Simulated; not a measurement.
# Rb2Si14, PBE: a self-consistent calculation at fixed positions

Program: an electronic-structure code (development build), plane waves with its own PAW datasets. The cell is a known structure type with other elements put in, then strained and with its atoms displaced. It was generated, and needn't be a real material.

## Input

Lengths are in Å, energies in eV and positions fractional. Keys for the starting density, mixing and convergence are left out.

```yaml
crystal:
  lattice:
    - [6.521195, 0.009665, -0.040146]
    - [-3.252227, 5.624463, -6.7e-05]
    - [-3.315709, 1.838055, 9.388483]
  atoms:
    - { symbol: Rb, position: [0.207455, 0.833513, 0.60463] }
    - { symbol: Rb, position: [0.785878, 0.199769, 0.395485] }
    - { symbol: Si, position: [0.254554, 0.826536, 0.926117] }
    - { symbol: Si, position: [0.231902, 0.424485, 0.960202] }
    - { symbol: Si, position: [0.556584, 0.804855, 0.920683] }
    - { symbol: Si, position: [0.78049, 0.15625, 0.056656] }
    - { symbol: Si, position: [0.400517, 0.189198, 0.042976] }
    - { symbol: Si, position: [0.831296, 0.6195, 0.068098] }
    - { symbol: Si, position: [0.462114, 0.552074, 0.358658] }
    - { symbol: Si, position: [0.525895, 0.44657, 0.642047] }
    - { symbol: Si, position: [0.251801, 0.781648, 0.227029] }
    - { symbol: Si, position: [0.193437, 0.18375, 0.254863] }
    - { symbol: Si, position: [0.79593, 0.797392, 0.217456] }
    - { symbol: Si, position: [0.782048, 0.196326, 0.774502] }
    - { symbol: Si, position: [0.208619, 0.195147, 0.78836] }
    - { symbol: Si, position: [0.780778, 0.795796, 0.765563] }
kpoints:
  mp_grid: { grid: [3, 3, 2], shift: [0.5, 0.0, 0.0] }
magnetization:
  spin_polarized: false
scf:
  occupations: { method: fermi_dirac, width: 0.0396 }
  lower_state_search: "off"
hamiltonian:
  pseudopotentials: { kind: paw }
  xc: pbe
basis:
  ecutwfc: 420
```

## Result

- Free energy: -15426.7378 eV per cell, -964.1711 eV per atom (its zero depends on the PAW datasets)
- Energy extrapolated to zero smearing: -15426.7120 eV per cell
- Valence electrons: 74
- k-points at the start of the run: 10
- Spin: not polarised

Electrons near each atom are the smooth valence density's integral over a sphere (radii in Å: Rb 1.40, Si 1.40). The spheres may overlap, only waves up to 11 Å⁻¹ are summed, and the values aren't ionic charges.

| Atom | Electrons |
|---|---|
| Rb 1 | 7.50 |
| Rb 2 | 7.48 |
| Si 3 | 3.64 |
| Si 4 | 3.63 |
| Si 5 | 3.93 |
| Si 6 | 3.26 |
| Si 7 | 3.60 |
| Si 8 | 3.32 |
| Si 9 | 3.27 |
| Si 10 | 3.14 |
| Si 11 | 3.19 |
| Si 12 | 3.12 |
| Si 13 | 3.39 |
| Si 14 | 3.15 |
| Si 15 | 3.35 |
| Si 16 | 3.19 |

Long-wave Fourier components of the smooth valence density, as its integral over the cell times exp(-iG·r), in electrons:

| h k l | d, Å | Re | Im |
|---|---|---|---|
| 0 0 1 | 9.374 | 5.14 | 0.46 |
| 1 -1 -1 | 5.533 | 1.57 | 1.38 |
| 0 1 0 | 5.527 | 5.74 | 0.54 |
| 1 0 0 | 5.524 | -1.34 | -1.17 |
| 1 0 -1 | 5.269 | -6.01 | 0.38 |
| 1 -1 0 | 5.218 | -2.21 | 0.30 |
| 0 1 1 | 5.213 | -4.15 | 2.39 |
| 0 0 2 | 4.687 | -1.26 | 1.33 |
| 1 -1 -2 | 4.413 | 5.02 | 0.56 |
| 0 1 -1 | 4.410 | 3.02 | -0.22 |
| 1 0 1 | 4.374 | 3.17 | -1.60 |
| 1 0 -2 | 4.015 | 3.29 | 0.69 |
| 1 -1 1 | 3.967 | 6.24 | 1.66 |
| 0 1 2 | 3.965 | 5.80 | -1.24 |

This state isn't known to be the ground state.
